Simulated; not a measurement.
# ZrF6Li2Pd, PBE: a self-consistent calculation at fixed positions

Program: an electronic-structure code (development build), plane waves with its own PAW datasets. The cell is a crystal's, with a point defect. It was generated, and needn't be a real material.

## Input

Lengths are in Å, energies in eV and positions fractional. Keys for the starting density, mixing and convergence are left out.

```yaml
crystal:
  lattice:
    - [2.663773, 4.566202, -0.02743]
    - [-2.544188, 4.49716, -0.061618]
    - [0.03202, -0.048153, 4.929357]
  atoms:
    - { symbol: Zr, position: [0.013321, 0.985741, 0.981454] }
    - { symbol: F, position: [0.66487, 0.356866, 0.265078] }
    - { symbol: F, position: [0.040453, 0.643764, 0.266038] }
    - { symbol: F, position: [0.329509, 0.016038, 0.267122] }
    - { symbol: F, position: [0.984066, 0.356937, 0.772342] }
    - { symbol: F, position: [0.32038, 0.671898, 0.733567] }
    - { symbol: F, position: [0.693344, 0.98721, 0.773349] }
    - { symbol: Li, position: [0.327503, 0.336982, 0.456297] }
    - { symbol: Li, position: [0.704304, 0.656071, 0.522635] }
    - { symbol: Pd, position: [0.260683, 0.399752, 0.999168] }
kpoints:
  mp_grid: { grid: [4, 4, 4], shift: [0.0, 0.0, 0.0] }
magnetization:
  spin_polarized: false
scf:
  occupations: { method: fermi_dirac, width: 0.0395 }
  lower_state_search: "off"
hamiltonian:
  pseudopotentials: { kind: paw }
  xc: pbe
basis:
  ecutwfc: 420
```

## Result

- Free energy: -16421.7012 eV per cell, -1642.1701 eV per atom (its zero depends on the PAW datasets)
- Energy extrapolated to zero smearing: -16421.7011 eV per cell
- Valence electrons: 78
- k-points at the start of the run: 36
- Spin: not polarised

Electrons near each atom are the smooth valence density's integral over a sphere (radii in Å: Zr 1.40, F 0.96, Li 1.40, Pd 1.40). The spheres may overlap, only waves up to 11 Å⁻¹ are summed, and the values aren't ionic charges.

| Atom | Electrons |
|---|---|
| Zr 1 | 10.24 |
| F 2 | 6.70 |
| F 3 | 6.90 |
| F 4 | 6.73 |
| F 5 | 6.80 |
| F 6 | 6.78 |
| F 7 | 6.75 |
| Li 8 | 3.80 |
| Li 9 | 3.03 |
| Pd 10 | 18.26 |

Long-wave Fourier components of the smooth valence density, as its integral over the cell times exp(-iG·r), in electrons:

| h k l | d, Å | Re | Im |
|---|---|---|---|
| 0 0 1 | 4.928 | 18.5 | 0.59 |
| 1 0 0 | 4.567 | 6.76 | -16.1 |
| 1 1 0 | 4.530 | -1.74 | 13.1 |
| 0 1 0 | 4.463 | -8.30 | -7.43 |
| 1 1 -1 | 3.369 | 0.91 | 9.93 |
| 1 0 1 | 3.353 | 4.91 | -9.41 |
| 1 0 -1 | 3.347 | 10.7 | -14.2 |
| 0 1 -1 | 3.344 | 1.31 | -9.56 |
| 1 1 1 | 3.303 | 0.15 | 11.6 |
| 0 1 1 | 3.274 | -3.51 | -6.11 |
| 2 1 0 | 2.643 | 4.77 | 5.47 |
| 1 -1 0 | 2.603 | -0.77 | 6.74 |
| 1 2 0 | 2.583 | 1.87 | -1.84 |
| 0 0 2 | 2.464 | -10.9 | 6.33 |

This state isn't known to be the ground state.
